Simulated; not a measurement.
# Er4Ni4, PBE: a self-consistent calculation at fixed positions

Program: an electronic-structure code (development build), plane waves with its own PAW datasets. The cell matches entry 1524409 of the Crystallography Open Database, at 0.970 times its volume per atom.

## Input

Lengths are in Å, energies in eV and positions fractional. Keys for the starting density, mixing and convergence are left out.

```yaml
crystal:
  lattice:
    - [6.919969, 0.0, 0.0]
    - [0.0, 4.078723, 0.0]
    - [0.0, 0.0, 5.355799]
  atoms:
    - { symbol: Er, position: [0.181, 0.25, 0.128] }
    - { symbol: Er, position: [0.319, 0.75, 0.628] }
    - { symbol: Er, position: [0.681, 0.25, 0.372] }
    - { symbol: Er, position: [0.819, 0.75, 0.872] }
    - { symbol: Ni, position: [0.037, 0.25, 0.615] }
    - { symbol: Ni, position: [0.463, 0.75, 0.115] }
    - { symbol: Ni, position: [0.537, 0.25, 0.885] }
    - { symbol: Ni, position: [0.963, 0.75, 0.385] }
kpoints:
  mp_grid: { grid: [3, 5, 4], shift: [0.5, 0.5, 0.5] }
magnetization:
  spin_polarized: false
scf:
  occupations: { method: fermi_dirac }
  lower_state_search: "off"
hamiltonian:
  pseudopotentials: { kind: paw }
  xc: pbe
basis:
  ecutwfc: 420
```

## Result

- Free energy: -71705.6566 eV per cell, -8963.2071 eV per atom (its zero depends on the PAW datasets)
- Energy extrapolated to zero smearing: -71704.5034 eV per cell
- Valence electrons: 160
- k-points at the start of the run: 12
- Spin: not polarised

Electrons near each atom are the smooth valence density's integral over a sphere (radii in Å: Er 1.40, Ni 1.38). The spheres may overlap, only waves up to 11 Å⁻¹ are summed, and the values aren't ionic charges.

| Atom | Electrons |
|---|---|
| Er 1 | 20.09 |
| Er 2 | 20.09 |
| Er 3 | 20.09 |
| Er 4 | 20.09 |
| Ni 5 | 17.72 |
| Ni 6 | 17.72 |
| Ni 7 | 17.72 |
| Ni 8 | 17.72 |

Long-wave Fourier components of the smooth valence density, as its integral over the cell times exp(-iG·r), in electrons:

| h k l | d, Å | Re | Im |
|---|---|---|---|
| 1 0 1 | 4.235 | -25.1 | 0.00 |
| 1 0 -1 | 4.235 | -25.1 | 0.00 |
| 2 0 0 | 3.460 | 11.0 | 0.00 |
| 0 1 1 | 3.245 | -6.54 | 0.00 |
| 0 1 -1 | 3.245 | 6.54 | 0.00 |
| 1 1 1 | 2.938 | -26.8 | 0.00 |
| 1 1 -1 | 2.938 | -26.8 | 0.00 |
| 1 -1 1 | 2.938 | 26.8 | 0.00 |
| 1 -1 -1 | 2.938 | 26.8 | 0.00 |
| 2 0 1 | 2.906 | -15.4 | 0.00 |
| 2 0 -1 | 2.906 | 15.4 | 0.00 |
| 0 0 2 | 2.678 | 4.26 | 0.00 |
| 2 1 0 | 2.639 | -63.3 | 0.00 |
| 2 -1 0 | 2.639 | 63.3 | 0.00 |

This state isn't known to be the ground state.
